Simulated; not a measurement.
# O4IPrHg2, a composed functional: a self-consistent calculation at fixed positions

Program: an electronic-structure code (development build), plane waves with its own PAW datasets. The cell is a known structure type with other elements put in, at an estimated volume. It was generated, and needn't be a real material.

## Input

Lengths are in Å, energies in eV and positions fractional. Keys for the starting density, mixing and convergence are left out.

```yaml
crystal:
  lattice:
    - [3.911424, 0.0, 0.0]
    - [0.0, 3.911424, 0.0]
    - [0.0, 0.0, 9.479463]
  atoms:
    - { symbol: O, position: [0.5, 0.0, 0.85] }
    - { symbol: O, position: [0.0, 0.5, 0.85] }
    - { symbol: O, position: [0.5, 0.0, 0.15] }
    - { symbol: O, position: [0.0, 0.5, 0.15] }
    - { symbol: I, position: [0.0, 0.0, 0.5] }
    - { symbol: Pr, position: [0.0, 0.0, 0.0] }
    - { symbol: Hg, position: [0.5, 0.5, 0.7365] }
    - { symbol: Hg, position: [0.5, 0.5, 0.2635] }
kpoints:
  mp_grid: { grid: [5, 5, 2], shift: [0.0, 0.0, 0.5] }
magnetization:
  spin_polarized: false
scf:
  occupations: { method: cold, width: 0.0278 }
  lower_state_search: "off"
hamiltonian:
  pseudopotentials: { kind: paw }
  xc:
    exchange: { pbe: { weight: 1.0, kappa: 0.86, mu: 0.1838 } }
    correlation: pbe
basis:
  ecutwfc: 420
```

## Result

- Free energy: -44147.5896 eV per cell, -5518.4487 eV per atom (its zero depends on the PAW datasets)
- Energy extrapolated to zero smearing: -44147.5875 eV per cell
- Valence electrons: 94
- k-points at the start of the run: 6
- Spin: not polarised

Electrons near each atom are the smooth valence density's integral over a sphere (radii in Å: O 0.95, I 1.40, Pr 1.40, Hg 1.40). The spheres may overlap, only waves up to 11 Å⁻¹ are summed, and the values aren't ionic charges.

| Atom | Electrons |
|---|---|
| O 1 | 5.57 |
| O 2 | 5.57 |
| O 3 | 5.57 |
| O 4 | 5.57 |
| I 5 | 15.01 |
| Pr 6 | 10.38 |
| Hg 7 | 18.51 |
| Hg 8 | 18.51 |

Long-wave Fourier components of the smooth valence density, as its integral over the cell times exp(-iG·r), in electrons:

| h k l | d, Å | Re | Im |
|---|---|---|---|
| 0 0 1 | 9.479 | 6.24 | 0.00 |
| 0 0 2 | 4.740 | -16.3 | 0.00 |
| 0 1 0 | 3.911 | -9.86 | 0.00 |
| 1 0 0 | 3.911 | -9.86 | 0.00 |
| 0 1 1 | 3.616 | -2.23 | 0.00 |
| 0 1 -1 | 3.616 | -2.23 | 0.00 |
| 1 0 1 | 3.616 | -2.23 | 0.00 |
| 1 0 -1 | 3.616 | -2.23 | 0.00 |
| 0 0 3 | 3.160 | -15.6 | 0.00 |
| 0 1 2 | 3.017 | 40.4 | 0.00 |
| 0 1 -2 | 3.017 | 40.4 | 0.00 |
| 1 0 2 | 3.017 | 40.4 | 0.00 |
| 1 0 -2 | 3.017 | 40.4 | 0.00 |
| 1 1 0 | 2.766 | 20.5 | 0.00 |

This state isn't known to be the ground state.
